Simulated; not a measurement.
# TbSi2Au2, PBE: a self-consistent calculation at fixed positions

Program: an electronic-structure code (development build), plane waves with its own PAW datasets. The cell is a known structure type with other elements put in, then strained and with its atoms displaced. It was generated, and needn't be a real material.

## Input

Lengths are in Å, energies in eV and positions fractional. Keys for the starting density, mixing and convergence are left out.

```yaml
crystal:
  lattice:
    - [-0.001196, 4.262655, -0.001313]
    - [4.265028, -0.001196, -0.001151]
    - [2.133279, 2.132284, -5.050737]
  atoms:
    - { symbol: Tb, position: [0.002801, 0.985342, 0.014899] }
    - { symbol: Si, position: [0.397375, 0.39342, 0.222423] }
    - { symbol: Si, position: [0.619492, 0.633336, 0.773457] }
    - { symbol: Au, position: [0.745041, 0.251004, 0.505349] }
    - { symbol: Au, position: [0.244265, 0.749394, 0.494127] }
kpoints:
  mp_grid: { grid: [5, 5, 4], shift: [0.5, 0.0, 0.5] }
magnetization:
  spin_polarized: false
scf:
  occupations: { method: fermi_dirac }
  lower_state_search: "off"
hamiltonian:
  pseudopotentials: { kind: paw }
  xc: pbe
basis:
  ecutwfc: 420
```

## Result

- Free energy: -37511.8513 eV per cell, -7502.3703 eV per atom (its zero depends on the PAW datasets)
- Energy extrapolated to zero smearing: -37511.4277 eV per cell
- Valence electrons: 65
- k-points at the start of the run: 50
- Spin: not polarised

Electrons near each atom are the smooth valence density's integral over a sphere (radii in Å: Tb 1.40, Si 1.40, Au 1.40). The spheres may overlap, only waves up to 11 Å⁻¹ are summed, and the values aren't ionic charges.

| Atom | Electrons |
|---|---|
| Tb 1 | 16.85 |
| Si 2 | 3.66 |
| Si 3 | 3.66 |
| Au 4 | 18.06 |
| Au 5 | 18.06 |

Long-wave Fourier components of the smooth valence density, as its integral over the cell times exp(-iG·r), in electrons:

| h k l | d, Å | Re | Im |
|---|---|---|---|
| 0 0 1 | 5.050 | -15.3 | -1.50 |
| 0 1 1 | 3.930 | 12.0 | 0.21 |
| 0 1 0 | 3.928 | 10.9 | 1.52 |
| 1 0 1 | 3.928 | 9.78 | -1.47 |
| 1 0 0 | 3.926 | 11.0 | -0.09 |
| 1 -1 0 | 3.016 | -9.76 | -2.04 |
| 1 1 1 | 3.014 | -9.68 | -1.32 |
| 0 1 2 | 2.643 | 9.44 | -1.03 |
| 1 0 2 | 2.643 | 12.4 | -2.10 |
| 0 1 -1 | 2.642 | 10.3 | 1.88 |
| 1 0 -1 | 2.641 | 11.7 | 0.78 |
| 1 -1 1 | 2.589 | 30.4 | -1.33 |
| 1 -1 -1 | 2.589 | 30.7 | 0.51 |
| 1 1 2 | 2.589 | 30.6 | -0.46 |

This state isn't known to be the ground state.
